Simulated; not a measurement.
# As2Zr2Be2, LDA with spin-orbit coupling: a self-consistent calculation at fixed positions

Program: an electronic-structure code (development build), plane waves with its own PAW datasets. The cell is a known structure type with other elements put in, at an estimated volume, with no exact symmetry. It was generated, and needn't be a real material.

## Input

Lengths are in Å, energies in eV and positions fractional. Keys for the starting density, mixing and convergence are left out.

```yaml
crystal:
  lattice:
    - [3.97626459, -0.0250025, 0.03666888]
    - [-0.0250025, 3.92359954, -0.02452329]
    - [0.06082753, -0.04068087, 6.65353483]
  atoms:
    - { symbol: As, position: [0.005819, 0.505706, 0.775542] }
    - { symbol: As, position: [0.491796, 0.992402, 0.231826] }
    - { symbol: Zr, position: [0.982487, 0.498131, 0.366239] }
    - { symbol: Zr, position: [0.504732, 0.970885, 0.631071] }
    - { symbol: Be, position: [0.040258, 0.005377, 0.006136] }
    - { symbol: Be, position: [0.465632, 0.546445, 0.020345] }
kpoints:
  mp_grid: { grid: [5, 5, 3], shift: [0.0, 0.0, 0.0] }
magnetization:
  noncollinear: true
  spin_orbit: true
scf:
  occupations: { method: fermi_dirac }
hamiltonian:
  pseudopotentials: { kind: paw_fr }
  xc: lda
basis:
  ecutwfc: 420
```

## Result

- Free energy: -17882.3729 eV per cell, -2980.3955 eV per atom (its zero depends on the PAW datasets)
- Energy extrapolated to zero smearing: -17882.3083 eV per cell
- Valence electrons: 58
- k-points at the start of the run: 38
- Spin: spinor wavefunctions, with every site's spin moment under 0.01 μB

Electrons near each atom are the smooth valence density's integral over a sphere (radii in Å: As 1.40, Zr 1.40, Be 1.31). The spheres may overlap, only waves up to 11 Å⁻¹ are summed, and the values aren't ionic charges.

| Atom | Electrons |
|---|---|
| As 1 | 14.23 |
| As 2 | 14.34 |
| Zr 3 | 10.03 |
| Zr 4 | 10.03 |
| Be 5 | 1.73 |
| Be 6 | 1.79 |

Long-wave Fourier components of the smooth valence density, as its integral over the cell times exp(-iG·r), in electrons:

| h k l | d, Å | Re | Im |
|---|---|---|---|
| 0 0 1 | 6.652 | -6.94 | -0.47 |
| 1 0 0 | 3.975 | -0.04 | -0.41 |
| 0 1 0 | 3.923 | -0.11 | 2.59 |
| 1 0 1 | 3.440 | 0.83 | 10.5 |
| 0 1 -1 | 3.397 | 0.34 | 11.0 |
| 1 0 -1 | 3.385 | 0.39 | -12.7 |
| 0 1 1 | 3.361 | -1.28 | -12.0 |
| 0 0 2 | 3.326 | -20.3 | 0.69 |
| 1 -1 0 | 2.810 | -29.3 | 0.74 |
| 1 1 0 | 2.775 | -28.9 | -1.93 |
| 1 -1 1 | 2.609 | 3.44 | -0.15 |
| 1 0 2 | 2.574 | -0.36 | 15.0 |
| 1 -1 -1 | 2.569 | 5.53 | -0.41 |
| 1 1 1 | 2.565 | 3.07 | 0.81 |

This state isn't known to be the ground state.
